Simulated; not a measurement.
# Tb4As3, a composed functional: a self-consistent calculation at fixed positions

Program: an electronic-structure code (development build), plane waves with its own PAW datasets. The cell is a crystal's, with a point defect. It was generated, and needn't be a real material.

## Input

Lengths are in Å, energies in eV and positions fractional. Keys for the starting density, mixing and convergence are left out.

```yaml
crystal:
  lattice:
    - [-5.896387, -0.006454, -0.007628]
    - [0.007628, 0.032635, 5.847584]
    - [2.958461, 5.89479, 2.960241]
  atoms:
    - { symbol: Tb, position: [0.699056, 0.300913, 0.438656] }
    - { symbol: Tb, position: [0.244788, 0.776472, 0.493557] }
    - { symbol: Tb, position: [0.949194, 0.517682, 0.959541] }
    - { symbol: Tb, position: [0.531927, 0.971287, 0.016051] }
    - { symbol: As, position: [0.987375, 0.04226, 0.980993] }
    - { symbol: As, position: [0.794233, 0.755912, 0.482943] }
    - { symbol: As, position: [0.223702, 0.264295, 0.500994] }
kpoints:
  mp_grid: { grid: [4, 4, 3], shift: [0.0, 0.5, 0.5] }
magnetization:
  spin_polarized: false
scf:
  occupations: { method: fermi_dirac }
  lower_state_search: standard
hamiltonian:
  pseudopotentials: { kind: paw }
  xc: { exchange: r2scan, correlation: pbesol }
basis:
  ecutwfc: 500
```

## Result

- Free energy: -54471.4278 eV per cell, -7781.6325 eV per atom (its zero depends on the PAW datasets)
- Energy extrapolated to zero smearing: -54471.2092 eV per cell
- Valence electrons: 121
- k-points at the start of the run: 24
- Spin: not polarised

Electrons near each atom are the smooth valence density's integral over a sphere (radii in Å: Tb 1.40, As 1.40). The spheres may overlap, only waves up to 11 Å⁻¹ are summed, and the values aren't ionic charges.

| Atom | Electrons |
|---|---|
| Tb 1 | 16.69 |
| Tb 2 | 16.76 |
| Tb 3 | 16.71 |
| Tb 4 | 16.72 |
| As 5 | 14.29 |
| As 6 | 14.43 |
| As 7 | 14.25 |

Long-wave Fourier components of the smooth valence density, as its integral over the cell times exp(-iG·r), in electrons:

| h k l | d, Å | Re | Im |
|---|---|---|---|
| 0 0 1 | 5.875 | -12.9 | -4.04 |
| 1 0 -1 | 5.275 | 5.01 | 2.92 |
| 1 0 0 | 5.265 | 14.0 | 7.92 |
| 0 1 1 | 5.258 | 12.3 | -2.85 |
| 0 1 0 | 5.212 | 9.45 | 1.67 |
| 1 -1 -1 | 4.157 | -11.1 | 11.0 |
| 1 1 0 | 4.147 | -11.4 | -3.93 |
| 1 -1 -2 | 3.409 | -18.5 | 2.62 |
| 1 1 1 | 3.398 | -15.2 | -9.95 |
| 1 -1 0 | 3.379 | -13.7 | -6.69 |
| 1 1 -1 | 3.378 | -17.6 | -0.48 |
| 0 1 2 | 3.271 | 15.0 | -4.26 |
| 1 0 -2 | 3.266 | 22.0 | -6.29 |
| 1 0 1 | 3.259 | 12.6 | 15.3 |

This state isn't known to be the ground state.
